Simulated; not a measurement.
# LaBi, PBE with spin-orbit coupling: a self-consistent calculation at fixed positions

Program: an electronic-structure code (development build), plane waves with its own PAW datasets. The cell is a known structure type with other elements put in, at an estimated volume, with no exact symmetry. It was generated, and needn't be a real material.

## Input

Lengths are in Å, energies in eV and positions fractional. Keys for the starting density, mixing and convergence are left out.

```yaml
crystal:
  lattice:
    - [0.01995976, 3.29403283, 3.33662056]
    - [3.24784364, 0.04235343, 3.31422787]
    - [3.24932851, 3.27312402, 0.04086856]
  atoms:
    - { symbol: La, position: [0.005427, 0.98764, 0.016385] }
    - { symbol: Bi, position: [0.531512, 0.50554, 0.486742] }
kpoints:
  mp_grid: { grid: [5, 5, 5], shift: [0.0, 0.5, 0.5] }
magnetization:
  noncollinear: true
  spin_orbit: true
scf:
  occupations: { method: cold, width: 0.0385 }
hamiltonian:
  pseudopotentials: { kind: paw_fr }
  xc: pbe
basis:
  ecutwfc: 420
```

## Result

- Free energy: -18695.8820 eV per cell, -9347.9410 eV per atom (its zero depends on the PAW datasets)
- Energy extrapolated to zero smearing: -18695.8819 eV per cell
- Valence electrons: 26
- k-points at the start of the run: 63
- Spin: spinor wavefunctions, with every site's spin moment under 0.01 μB

Electrons near each atom are the smooth valence density's integral over a sphere (radii in Å: La 1.40, Bi 1.40). The spheres may overlap, only waves up to 11 Å⁻¹ are summed, and the values aren't ionic charges.

| Atom | Electrons |
|---|---|
| La 1 | 8.19 |
| Bi 2 | 13.11 |

Long-wave Fourier components of the smooth valence density, as its integral over the cell times exp(-iG·r), in electrons:

| h k l | d, Å | Re | Im |
|---|---|---|---|
| 1 1 1 | 3.813 | -4.27 | 1.15 |
| 1 0 0 | 3.782 | -4.17 | 1.76 |
| 0 0 1 | 3.751 | -4.34 | -1.39 |
| 0 1 0 | 3.748 | -4.35 | 0.77 |
| 1 1 0 | 3.304 | 13.1 | -1.84 |
| 1 0 1 | 3.262 | 13.1 | -1.61 |
| 0 1 1 | 3.239 | 13.0 | 0.31 |
| 2 1 1 | 2.344 | 7.71 | -2.15 |
| 1 2 1 | 2.319 | 7.81 | -0.97 |
| 1 0 -1 | 2.307 | 7.60 | -1.37 |
| 1 1 2 | 2.306 | 7.77 | -0.74 |
| 0 1 -1 | 2.299 | 7.70 | -0.24 |
| 1 -1 0 | 2.291 | 7.63 | -1.14 |
| 2 2 1 | 2.002 | -2.50 | 1.57 |

This state isn't known to be the ground state.
